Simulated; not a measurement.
# Ge2SmPt2, r2SCAN: a self-consistent calculation at fixed positions

Program: an electronic-structure code (development build), plane waves with its own PAW datasets. The cell is a known structure type with other elements put in, then strained and with its atoms displaced. It was generated, and needn't be a real material.

## Input

Lengths are in Å, energies in eV and positions fractional. Keys for the starting density, mixing and convergence are left out.

```yaml
crystal:
  lattice:
    - [0.00454, 4.029397, -0.018063]
    - [4.130058, 0.00454, -0.000426]
    - [2.067845, 2.040127, -5.303387]
  atoms:
    - { symbol: Ge, position: [0.441306, 0.3316, 0.221601] }
    - { symbol: Ge, position: [0.566572, 0.612837, 0.755875] }
    - { symbol: Sm, position: [0.983757, 0.960328, 0.000726], spin: 5.0 }
    - { symbol: Pt, position: [0.80131, 0.215439, 0.544229] }
    - { symbol: Pt, position: [0.190933, 0.729833, 0.509743] }
kpoints:
  mp_grid: { grid: [5, 5, 4], shift: [0.0, 0.0, 0.5] }
magnetization:
  spin_polarized: true
scf:
  occupations: { method: methfessel_paxton, width: 0.0266 }
hamiltonian:
  pseudopotentials: { kind: paw }
  xc: r2scan
basis:
  ecutwfc: 500
```

## Result

- Free energy: -41940.4432 eV per cell, -8388.0886 eV per atom (its zero depends on the PAW datasets)
- Energy extrapolated to zero smearing: -41940.4432 eV per cell
- Valence electrons: 80
- k-points at the start of the run: 50
- Spin: collinear
- Total spin moment of the cell: about 5.8 μB

Electrons near each atom are the smooth valence density's integral over a sphere (radii in Å: Ge 1.40, Sm 1.40, Pt 1.40). The spheres may overlap, only waves up to 11 Å⁻¹ are summed, and the values aren't ionic charges. The spin moments are the program's own, from other spheres that don't overlap.

| Atom | Electrons | Spin moment, μB |
|---|---|---|
| Ge 1 | 13.27 | 0.00 |
| Ge 2 | 13.68 | -0.01 |
| Sm 3 | 13.80 | 5.48 |
| Pt 4 | 17.39 | 0.02 |
| Pt 5 | 17.37 | 0.03 |

Long-wave Fourier components of the smooth valence density, as its integral over the cell times exp(-iG·r), in electrons:

| h k l | d, Å | Re | Im |
|---|---|---|---|
| 0 0 1 | 5.294 | -14.4 | 5.23 |
| 0 1 1 | 3.848 | -5.77 | -1.83 |
| 0 1 0 | 3.847 | -2.16 | 0.40 |
| 1 0 1 | 3.777 | -11.2 | 2.24 |
| 1 0 0 | 3.755 | -0.77 | 1.80 |
| 1 1 1 | 2.887 | 6.72 | 6.41 |
| 1 -1 0 | 2.881 | 5.40 | -1.68 |
| 0 1 2 | 2.683 | 12.0 | 4.96 |
| 0 1 -1 | 2.683 | 17.2 | 2.23 |
| 1 0 2 | 2.667 | 32.2 | -0.77 |
| 0 0 2 | 2.647 | 7.77 | -8.82 |
| 1 0 -1 | 2.643 | 8.12 | -0.55 |
| 1 1 2 | 2.542 | 21.2 | -0.23 |
| 1 -1 1 | 2.537 | 15.8 | -5.22 |

This state isn't known to be the ground state. An open f shell has many self-consistent states, and a run often ends in a higher one.
